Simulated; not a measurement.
# Sc2Au2Si2, PBE0: a self-consistent calculation at fixed positions

Program: an electronic-structure code (development build), plane waves with its own PAW datasets. The cell matches entry 1510292 of the Crystallography Open Database, at 0.997 times its volume per atom.

## Input

Lengths are in Å, energies in eV and positions fractional. Keys for the starting density, mixing and convergence are left out.

```yaml
crystal:
  lattice:
    - [4.20779, 0.0, 0.0]
    - [-2.103895, 3.644054, 0.0]
    - [0.0, 0.0, 6.796201]
  atoms:
    - { symbol: Sc, position: [0.0, 0.0, 0.5] }
    - { symbol: Au, position: [0.6667, 0.3333, 0.2158] }
    - { symbol: Au, position: [0.6666, 0.3333, 0.7842] }
    - { symbol: Sc, position: [0.0, 0.0, 0.0] }
    - { symbol: Si, position: [0.3333, 0.6667, 0.297] }
    - { symbol: Si, position: [0.3334, 0.6667, 0.703] }
kpoints:
  mp_grid: { grid: [3, 3, 2], shift: [0, 0, 0] }
magnetization:
  spin_polarized: false
scf:
  occupations: { method: fermi_dirac }
hamiltonian:
  pseudopotentials: { kind: paw }
  xc: pbe0
basis:
  ecutwfc: 420
```

## Result

The hybrid ran on the mesh above. Its free energy and density were then corrected to a 5×5×3 mesh, by adding the change that a PBE run showed between the two meshes.

- Free energy: -31848.8609 eV per cell, -5308.1435 eV per atom (its zero depends on the PAW datasets)
- Valence electrons: 68
- k-points at the start of the run: 8
- Spin: not polarised

Electrons near each atom are the smooth valence density's integral over a sphere (radii in Å: Sc 1.40, Au 1.40, Si 1.40). The spheres may overlap, only waves up to 11 Å⁻¹ are summed, and the values aren't ionic charges.

| Atom | Electrons |
|---|---|
| Sc 1 | 9.55 |
| Au 2 | 18.18 |
| Au 3 | 18.18 |
| Sc 4 | 9.49 |
| Si 5 | 3.59 |
| Si 6 | 3.59 |

Long-wave Fourier components of the smooth valence density, as its integral over the cell times exp(-iG·r), in electrons:

| h k l | d, Å | Re | Im |
|---|---|---|---|
| 0 0 1 | 6.796 | 5.48 | 0.00 |
| 0 1 0 | 3.644 | -0.75 | -20.6 |
| 1 0 0 | 3.644 | -0.76 | 20.6 |
| 1 -1 0 | 3.644 | -0.76 | -20.6 |
| 0 0 2 | 3.398 | -12.0 | 0.00 |
| 0 1 1 | 3.212 | -2.28 | -5.26 |
| 0 1 -1 | 3.212 | -2.28 | -5.26 |
| 1 0 1 | 3.212 | -2.28 | 5.24 |
| 1 0 -1 | 3.212 | -2.28 | 5.26 |
| 1 -1 1 | 3.212 | -2.28 | -5.24 |
| 1 -1 -1 | 3.212 | -2.28 | -5.26 |
| 0 1 2 | 2.485 | 19.5 | 14.4 |
| 0 1 -2 | 2.485 | 19.5 | 14.4 |
| 1 0 2 | 2.485 | 19.5 | -14.4 |

This state isn't known to be the ground state.
